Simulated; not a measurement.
# SBr2, a composed functional: a self-consistent calculation at fixed positions

Program: an electronic-structure code (development build), plane waves with its own PAW datasets. The cell is a known structure type with other elements put in, then strained and with its atoms displaced. It was generated, and needn't be a real material.

## Input

Lengths are in Å, energies in eV and positions fractional. Keys for the starting density, mixing and convergence are left out.

```yaml
crystal:
  lattice:
    - [0.075667, 3.521389, 3.607577]
    - [3.499773, 0.093324, 3.58992]
    - [3.478477, 3.482435, 0.11462]
  atoms:
    - { symbol: S, position: [0.992341, 0.044818, 0.004456] }
    - { symbol: Br, position: [0.190894, 0.252316, 0.289013] }
    - { symbol: Br, position: [0.872643, 0.722303, 0.738744] }
kpoints:
  mp_grid: { grid: [3, 3, 3], shift: [0, 0, 0] }
magnetization:
  spin_polarized: false
scf:
  occupations: { method: fermi_dirac }
hamiltonian:
  pseudopotentials: { kind: paw }
  xc:
    exchange: pbe
    correlation: pbe
    exx: [{ coeff: 0.298, omega: 1.067 }, { coeff: 0.078 }]
basis:
  ecutwfc: 420
```

## Result

The hybrid ran on the mesh above. Its free energy and density were then corrected to a 5×5×5 mesh, by adding the change that a PBE run showed between the two meshes.

- Free energy: -6469.4495 eV per cell, -2156.4832 eV per atom (its zero depends on the PAW datasets)
- Valence electrons: 20
- k-points at the start of the run: 14
- Spin: not polarised

Electrons near each atom are the smooth valence density's integral over a sphere (radii in Å: S 1.32, Br 1.40). The spheres may overlap, only waves up to 11 Å⁻¹ are summed, and the values aren't ionic charges.

| Atom | Electrons |
|---|---|
| S 1 | 4.77 |
| Br 2 | 5.86 |
| Br 3 | 5.85 |

Long-wave Fourier components of the smooth valence density, as its integral over the cell times exp(-iG·r), in electrons:

| h k l | d, Å | Re | Im |
|---|---|---|---|
| 1 1 1 | 4.129 | 0.97 | -0.39 |
| 1 0 0 | 4.011 | 7.91 | -0.75 |
| 0 1 0 | 3.985 | 2.68 | -1.02 |
| 0 0 1 | 3.954 | 2.28 | -0.02 |
| 1 1 0 | 3.538 | -3.31 | 0.00 |
| 1 0 1 | 3.453 | -3.08 | 1.88 |
| 0 1 1 | 3.450 | -3.83 | -0.89 |
| 2 1 1 | 2.519 | 3.65 | -1.19 |
| 1 2 1 | 2.505 | 5.11 | -1.38 |
| 1 1 2 | 2.459 | 4.95 | -1.48 |
| 1 0 -1 | 2.437 | 3.88 | -0.12 |
| 0 1 -1 | 2.426 | 4.94 | 0.16 |
| 1 -1 0 | 2.423 | 3.72 | -0.25 |
| 2 2 1 | 2.166 | 2.49 | -1.03 |

This state isn't known to be the ground state.
